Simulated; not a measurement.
# La3Mg3Tl3, PBE: a self-consistent calculation at fixed positions

Program: an electronic-structure code (development build), plane waves with its own PAW datasets. The cell is strained, with displaced atoms. It was generated, and needn't be a real material.

## Input

Lengths are in Å, energies in eV and positions fractional. Keys for the starting density, mixing and convergence are left out.

```yaml
crystal:
  lattice:
    - [7.829029, 0.016023, -0.005]
    - [-3.900638, 6.750912, 0.001989]
    - [-0.003058, -0.000361, 4.747574]
  atoms:
    - { symbol: La, position: [0.424655, 0.999216, 0.003835] }
    - { symbol: La, position: [0.583161, 0.576539, 0.997761] }
    - { symbol: La, position: [0.008103, 0.437853, 0.992026] }
    - { symbol: Mg, position: [0.756928, 0.98721, 0.462229] }
    - { symbol: Mg, position: [0.261261, 0.241167, 0.53138] }
    - { symbol: Mg, position: [0.991878, 0.75632, 0.515245] }
    - { symbol: Tl, position: [0.989824, 0.974482, 0.001826] }
    - { symbol: Tl, position: [0.667576, 0.323354, 0.507727] }
    - { symbol: Tl, position: [0.33363, 0.661583, 0.504454] }
kpoints:
  mp_grid: { grid: [3, 3, 4], shift: [0.0, 0.0, 0.0] }
magnetization:
  spin_polarized: false
scf:
  occupations: { method: fermi_dirac }
  lower_state_search: "off"
hamiltonian:
  pseudopotentials: { kind: paw }
  xc: pbe
basis:
  ecutwfc: 420
```

## Result

- Free energy: -58857.2554 eV per cell, -6539.6950 eV per atom (its zero depends on the PAW datasets)
- Energy extrapolated to zero smearing: -58857.1896 eV per cell
- Valence electrons: 102
- k-points at the start of the run: 19
- Spin: not polarised

Electrons near each atom are the smooth valence density's integral over a sphere (radii in Å: La 1.40, Mg 1.40, Tl 1.40). The spheres may overlap, only waves up to 11 Å⁻¹ are summed, and the values aren't ionic charges.

| Atom | Electrons |
|---|---|
| La 1 | 8.19 |
| La 2 | 8.21 |
| La 3 | 8.18 |
| Mg 4 | 8.90 |
| Mg 5 | 8.88 |
| Mg 6 | 8.94 |
| Tl 7 | 11.45 |
| Tl 8 | 11.49 |
| Tl 9 | 11.48 |

Long-wave Fourier components of the smooth valence density, as its integral over the cell times exp(-iG·r), in electrons:

| h k l | d, Å | Re | Im |
|---|---|---|---|
| 1 0 0 | 6.787 | 2.18 | 1.19 |
| 1 -1 0 | 6.763 | 3.62 | -2.26 |
| 0 1 0 | 6.759 | 2.99 | 2.81 |
| 0 0 1 | 4.748 | -13.8 | 1.42 |
| 2 -1 0 | 3.914 | 11.8 | -5.01 |
| 1 1 0 | 3.912 | 10.6 | 9.19 |
| 1 -2 0 | 3.898 | 14.9 | 1.20 |
| 1 0 -1 | 3.892 | 2.39 | -0.33 |
| 1 0 1 | 3.888 | 8.64 | 0.62 |
| 1 -1 -1 | 3.888 | 1.16 | -1.37 |
| 0 1 -1 | 3.885 | 2.98 | 4.20 |
| 0 1 1 | 3.885 | 5.38 | -1.09 |
| 1 -1 1 | 3.884 | 6.64 | 0.36 |
| 2 0 0 | 3.393 | 2.34 | 2.79 |

This state isn't known to be the ground state.
